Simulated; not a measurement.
# Sn4Rh2, HSE06: a self-consistent calculation at fixed positions

Program: an electronic-structure code (development build), plane waves with its own PAW datasets. The cell is a known structure type with other elements put in, at an estimated volume. It was generated, and needn't be a real material.

## Input

Lengths are in Å, energies in eV and positions fractional. Keys for the starting density, mixing and convergence are left out.

```yaml
crystal:
  lattice:
    - [-3.177313, 3.177313, 2.831185]
    - [3.177313, -3.177313, 2.831185]
    - [3.177313, 3.177313, -2.831185]
  atoms:
    - { symbol: Sn, position: [0.665, 0.165, 0.83] }
    - { symbol: Sn, position: [0.165, 0.335, 0.5] }
    - { symbol: Sn, position: [0.335, 0.835, 0.17] }
    - { symbol: Sn, position: [0.835, 0.665, 0.5] }
    - { symbol: Rh, position: [0.25, 0.25, 0.0] }
    - { symbol: Rh, position: [0.75, 0.75, 0.0] }
kpoints:
  mp_grid: { grid: [3, 3, 2], shift: [0, 0, 0] }
magnetization:
  spin_polarized: false
scf:
  occupations: { method: fermi_dirac, width: 0.0157 }
hamiltonian:
  pseudopotentials: { kind: paw }
  xc: hse06
basis:
  ecutwfc: 420
```

## Result

The hybrid ran on the mesh above. Its free energy and density were then corrected to a 4×4×4 mesh, by adding the change that a PBE run showed between the two meshes.

- Free energy: -36925.8353 eV per cell, -6154.3059 eV per atom (its zero depends on the PAW datasets)
- Valence electrons: 90
- k-points at the start of the run: 8
- Spin: not polarised

Electrons near each atom are the smooth valence density's integral over a sphere (radii in Å: Sn 1.40, Rh 1.40). The spheres may overlap, only waves up to 11 Å⁻¹ are summed, and the values aren't ionic charges.

| Atom | Electrons |
|---|---|
| Sn 1 | 12.31 |
| Sn 2 | 12.31 |
| Sn 3 | 12.31 |
| Sn 4 | 12.31 |
| Rh 5 | 16.51 |
| Rh 6 | 16.51 |

Long-wave Fourier components of the smooth valence density, as its integral over the cell times exp(-iG·r), in electrons:

| h k l | d, Å | Re | Im |
|---|---|---|---|
| 1 -1 0 | 4.493 | 16.5 | 0.00 |
| 0 0 1 | 4.493 | 16.4 | 0.00 |
| 1 -1 -1 | 3.177 | 6.21 | 0.00 |
| 1 -1 1 | 3.177 | 6.21 | 0.00 |
| 1 1 -1 | 2.831 | 10.4 | 0.00 |
| 0 1 1 | 2.540 | 21.0 | 0.00 |
| 1 -2 0 | 2.540 | -21.0 | 0.00 |
| 1 -2 1 | 2.540 | 21.0 | 0.00 |
| 2 -1 0 | 2.540 | 21.0 | 0.00 |
| 2 -1 -1 | 2.540 | -21.0 | 0.00 |
| 0 1 -2 | 2.540 | -21.0 | 0.00 |
| 1 0 1 | 2.540 | -21.0 | 0.00 |
| 1 0 -2 | 2.540 | 21.0 | 0.00 |
| 0 2 -1 | 2.395 | -24.0 | 0.00 |

This state isn't known to be the ground state.
